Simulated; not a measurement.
# Li2Ta2Ge2O10, a composed functional: a self-consistent calculation at fixed positions

Program: an electronic-structure code (development build), plane waves with its own PAW datasets. The cell matches entry 2103314 of the Crystallography Open Database, at 0.961 times its volume per atom.

## Input

Lengths are in Å, energies in eV and positions fractional. Keys for the starting density, mixing and convergence are left out.

```yaml
crystal:
  lattice:
    - [3.73829788, 4.00544954, 0.0]
    - [3.73829788, -4.00544954, 0.0]
    - [3.64476766, 0.0, -6.43032821]
  atoms:
    - { symbol: Li, position: [0.3128, 0.6872, 0.25] }
    - { symbol: Li, position: [0.6872, 0.3128, 0.75] }
    - { symbol: Ta, position: [0.0, 0.0, 0.0] }
    - { symbol: Ta, position: [0.0, 0.0, 0.5] }
    - { symbol: Ge, position: [0.36046, 0.63954, 0.75] }
    - { symbol: Ge, position: [0.63954, 0.36046, 0.25] }
    - { symbol: O, position: [0.0673, 0.9327, 0.25] }
    - { symbol: O, position: [0.9327, 0.0673, 0.75] }
    - { symbol: O, position: [0.6976, 0.7006, 0.1495] }
    - { symbol: O, position: [0.2994, 0.3024, 0.3505] }
    - { symbol: O, position: [0.3024, 0.2994, 0.8505] }
    - { symbol: O, position: [0.7006, 0.6976, 0.6495] }
    - { symbol: O, position: [0.2377, 0.7639, 0.94] }
    - { symbol: O, position: [0.2361, 0.7623, 0.56] }
    - { symbol: O, position: [0.7623, 0.2361, 0.06] }
    - { symbol: O, position: [0.7639, 0.2377, 0.44] }
kpoints:
  mp_grid: { grid: [4, 4, 3], shift: [0.0, 0.0, 0.0] }
magnetization:
  spin_polarized: false
scf:
  occupations: { method: tetrahedron }
  lower_state_search: "off"
hamiltonian:
  pseudopotentials: { kind: paw }
  xc: { exchange: slater, correlation: pbe }
basis:
  ecutwfc: 420
```

## Result

- Free energy: -33439.5995 eV per cell, -2089.9750 eV per atom (its zero depends on the PAW datasets)
- Valence electrons: 120
- k-points at the start of the run: 17
- Spin: not polarised

Electrons near each atom are the smooth valence density's integral over a sphere (radii in Å: Li 1.40, Ta 1.40, Ge 1.40, O 0.95). The spheres may overlap, only waves up to 11 Å⁻¹ are summed, and the values aren't ionic charges.

| Atom | Electrons |
|---|---|
| Li 1 | 3.39 |
| Li 2 | 3.39 |
| Ta 3 | 12.26 |
| Ta 4 | 12.26 |
| Ge 5 | 15.45 |
| Ge 6 | 15.45 |
| O 7 | 5.80 |
| O 8 | 5.80 |
| O 9 | 5.81 |
| O 10 | 5.81 |
| O 11 | 5.81 |
| O 12 | 5.81 |
| O 13 | 5.78 |
| O 14 | 5.78 |
| O 15 | 5.78 |
| O 16 | 5.78 |

Long-wave Fourier components of the smooth valence density, as its integral over the cell times exp(-iG·r), in electrons:

| h k l | d, Å | Re | Im |
|---|---|---|---|
| 0 1 0 | 5.050 | 7.40 | 0.00 |
| 1 0 0 | 5.050 | 7.40 | 0.00 |
| 0 1 1 | 5.011 | -16.9 | 0.00 |
| 1 0 1 | 5.011 | 16.9 | 0.00 |
| 1 -1 0 | 4.005 | 17.0 | 0.00 |
| 1 -1 1 | 3.400 | -22.7 | 0.00 |
| 1 -1 -1 | 3.400 | 22.7 | 0.00 |
| 0 1 -1 | 3.391 | 15.1 | 0.00 |
| 1 0 -1 | 3.391 | -15.1 | 0.00 |
| 0 1 2 | 3.356 | 40.1 | 0.00 |
| 1 0 2 | 3.356 | 40.1 | 0.00 |
| 1 1 0 | 3.252 | 50.5 | 0.00 |
| 0 0 2 | 3.215 | -11.2 | 0.00 |
| 1 1 2 | 3.211 | -11.5 | 0.00 |

This state isn't known to be the ground state.
